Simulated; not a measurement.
# FeNa15Cl16, r2SCAN: a self-consistent calculation at fixed positions

Program: an electronic-structure code (development build), plane waves with its own PAW datasets. The cell is a crystal's, with a point defect. It was generated, and needn't be a real material.

## Input

Lengths are in Å, energies in eV and positions fractional. Keys for the starting density, mixing and convergence are left out.

```yaml
crystal:
  lattice:
    - [-5.62991691, 5.62991691, 5.62991691]
    - [5.62991691, -5.62991691, 5.62991691]
    - [5.62991691, 5.62991691, -5.62991691]
  atoms:
    - { symbol: Fe, position: [0.0, 0.0, 0.0], spin: 5.0 }
    - { symbol: Na, position: [0.0, 0.25, 0.75] }
    - { symbol: Na, position: [0.0, 0.5, 0.5] }
    - { symbol: Na, position: [0.0, 0.75, 0.25] }
    - { symbol: Na, position: [0.25, 0.0, 0.75] }
    - { symbol: Na, position: [0.25, 0.25, 0.5] }
    - { symbol: Na, position: [0.25, 0.5, 0.25] }
    - { symbol: Na, position: [0.25, 0.75, 0.0] }
    - { symbol: Na, position: [0.5, 0.0, 0.5] }
    - { symbol: Na, position: [0.5, 0.25, 0.25] }
    - { symbol: Na, position: [0.5, 0.5, 0.0] }
    - { symbol: Na, position: [0.5, 0.75, 0.75] }
    - { symbol: Na, position: [0.75, 0.0, 0.25] }
    - { symbol: Na, position: [0.75, 0.25, 0.0] }
    - { symbol: Na, position: [0.75, 0.5, 0.75] }
    - { symbol: Na, position: [0.75, 0.75, 0.5] }
    - { symbol: Cl, position: [0.5, 0.5, 0.5] }
    - { symbol: Cl, position: [0.5, 0.75, 0.25] }
    - { symbol: Cl, position: [0.5, 0.0, 0.0] }
    - { symbol: Cl, position: [0.5, 0.25, 0.75] }
    - { symbol: Cl, position: [0.75, 0.5, 0.25] }
    - { symbol: Cl, position: [0.75, 0.75, 0.0] }
    - { symbol: Cl, position: [0.75, 0.0, 0.75] }
    - { symbol: Cl, position: [0.75, 0.25, 0.5] }
    - { symbol: Cl, position: [0.0, 0.5, 0.0] }
    - { symbol: Cl, position: [0.0, 0.75, 0.75] }
    - { symbol: Cl, position: [0.0, 0.0, 0.5] }
    - { symbol: Cl, position: [0.0, 0.25, 0.25] }
    - { symbol: Cl, position: [0.25, 0.5, 0.75] }
    - { symbol: Cl, position: [0.25, 0.75, 0.5] }
    - { symbol: Cl, position: [0.25, 0.0, 0.25] }
    - { symbol: Cl, position: [0.25, 0.25, 0.0] }
kpoints:
  mp_grid: { grid: [3, 3, 3], shift: [0.0, 0.0, 0.0] }
magnetization:
  spin_polarized: true
scf:
  occupations: { method: fermi_dirac, width: 0.0251 }
hamiltonian:
  pseudopotentials: { kind: paw }
  xc: r2scan
basis:
  ecutwfc: 500
total_charge: 2
```

## Result

- Free energy: -44219.5950 eV per cell, -1381.8623 eV per atom (its zero depends on the PAW datasets)
- Energy extrapolated to zero smearing: -44219.5940 eV per cell
- Valence electrons: 261
- k-points at the start of the run: 4
- Spin: collinear

Electrons near each atom are the smooth valence density's integral over a sphere (radii in Å: Fe 1.40, Na 1.40, Cl 1.28). The spheres may overlap, only waves up to 11 Å⁻¹ are summed, and the values aren't ionic charges. The spin moments are the program's own, from other spheres that don't overlap.

| Atom | Electrons | Spin moment, μB |
|---|---|---|
| Fe 1 | 14.30 | 4.06 |
| Na 2 | 8.24 | 0.00 |
| Na 3 | 8.23 | 0.00 |
| Na 4 | 8.24 | 0.00 |
| Na 5 | 8.24 | 0.00 |
| Na 6 | 8.24 | 0.00 |
| Na 7 | 8.24 | 0.00 |
| Na 8 | 8.24 | 0.00 |
| Na 9 | 8.23 | 0.00 |
| Na 10 | 8.24 | 0.00 |
| Na 11 | 8.23 | 0.00 |
| Na 12 | 8.24 | 0.00 |
| Na 13 | 8.24 | 0.00 |
| Na 14 | 8.24 | 0.00 |
| Na 15 | 8.24 | 0.00 |
| Na 16 | 8.24 | 0.00 |
| Cl 17 | 6.24 | 0.01 |
| Cl 18 | 6.23 | 0.02 |
| Cl 19 | 6.24 | 0.01 |
| Cl 20 | 6.23 | 0.02 |
| Cl 21 | 6.23 | 0.02 |
| Cl 22 | 6.17 | 0.11 |
| Cl 23 | 6.17 | 0.11 |
| Cl 24 | 6.23 | 0.02 |
| Cl 25 | 6.24 | 0.01 |
| Cl 26 | 6.17 | 0.11 |
| Cl 27 | 6.24 | 0.01 |
| Cl 28 | 6.17 | 0.11 |
| Cl 29 | 6.23 | 0.02 |
| Cl 30 | 6.23 | 0.02 |
| Cl 31 | 6.17 | 0.11 |
| Cl 32 | 6.17 | 0.11 |

Long-wave Fourier components of the smooth valence density, as its integral over the cell times exp(-iG·r), in electrons:

| h k l | d, Å | Re | Im |
|---|---|---|---|
| 0 0 1 | 7.962 | 6.18 | 0.00 |
| 0 1 0 | 7.962 | 6.18 | 0.00 |
| 0 1 -1 | 7.962 | 6.18 | 0.00 |
| 1 0 0 | 7.962 | 6.18 | 0.00 |
| 1 0 -1 | 7.962 | 6.18 | 0.00 |
| 1 -1 0 | 7.962 | 6.18 | 0.00 |
| 1 1 -1 | 5.630 | 5.57 | 0.00 |
| 1 -1 1 | 5.630 | 5.57 | 0.00 |
| 1 -1 -1 | 5.630 | 5.57 | 0.00 |
| 0 1 1 | 4.597 | 5.80 | 0.00 |
| 0 1 -2 | 4.597 | 5.80 | 0.00 |
| 0 2 -1 | 4.597 | 5.80 | 0.00 |
| 1 0 1 | 4.597 | 5.80 | 0.00 |
| 1 0 -2 | 4.597 | 5.80 | 0.00 |

This state isn't known to be the ground state.
